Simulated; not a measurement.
# Co3Se3, PBE: a self-consistent calculation at fixed positions

Program: an electronic-structure code (development build), plane waves with its own PAW datasets. The cell is a crystal's, with a point defect. It was generated, and needn't be a real material.

## Input

Lengths are in Å, energies in eV and positions fractional. Keys for the starting density, mixing and convergence are left out.

```yaml
crystal:
  lattice:
    - [0.000347, 3.555777, 0.000307]
    - [2.879227, -1.77715, 5.29369]
    - [3.147128, -0.00015, -5.293747]
  atoms:
    - { symbol: Co, position: [0.438322, 0.94796, 0.438814] }
    - { symbol: Co, position: [0.746472, 0.552825, 0.789849] }
    - { symbol: Co, position: [0.221279, 0.429331, 0.215176] }
    - { symbol: Se, position: [0.626469, 0.208094, 0.274371] }
    - { symbol: Se, position: [0.417859, 0.782671, 0.732106] }
    - { symbol: Se, position: [0.15645, 0.297033, 0.809509] }
kpoints:
  mp_grid: { grid: [5, 4, 4], shift: [0.0, 0.5, 0.0] }
magnetization:
  spin_polarized: false
scf:
  occupations: { method: fermi_dirac }
  lower_state_search: "off"
hamiltonian:
  pseudopotentials: { kind: paw }
  xc: pbe
basis:
  ecutwfc: 420
```

## Result

- Free energy: -31784.0834 eV per cell, -5297.3472 eV per atom (its zero depends on the PAW datasets)
- Energy extrapolated to zero smearing: -31783.9311 eV per cell
- Valence electrons: 99
- k-points at the start of the run: 40
- Spin: not polarised

Electrons near each atom are the smooth valence density's integral over a sphere (radii in Å: Co 1.39, Se 1.40). The spheres may overlap, only waves up to 11 Å⁻¹ are summed, and the values aren't ionic charges.

| Atom | Electrons |
|---|---|
| Co 1 | 16.36 |
| Co 2 | 16.70 |
| Co 3 | 16.67 |
| Se 4 | 15.06 |
| Se 5 | 15.05 |
| Se 6 | 15.18 |

Long-wave Fourier components of the smooth valence density, as the integral over the cell of the density times exp(-iG·r), in electrons:

| h k l | d, Å | Re | Im |
|---|---|---|---|
| 0 0 1 | 5.294 | -5.63 | 7.18 |
| 0 1 -1 | 5.294 | 1.49 | 1.40 |
| 0 1 0 | 5.180 | -11.3 | -9.68 |
| 1 0 0 | 3.364 | -22.0 | -11.9 |
| 1 -1 0 | 3.363 | -15.5 | 11.5 |
| 1 0 -1 | 3.079 | 20.5 | -4.75 |
| 1 -1 1 | 3.079 | 20.3 | 18.0 |
| 0 1 -2 | 3.079 | 21.5 | 5.87 |
| 0 1 1 | 3.012 | -37.4 | -15.8 |
| 0 2 -1 | 3.012 | -10.4 | 6.57 |
| 1 1 -1 | 2.647 | -36.4 | 9.26 |
| 1 0 1 | 2.647 | 9.78 | 5.99 |
| 0 0 2 | 2.647 | -38.9 | 16.3 |
| 0 2 -2 | 2.647 | 14.0 | -1.57 |

This state isn't known to be the ground state. Spin polarisation was switched off, and a magnetic state may lie much lower.
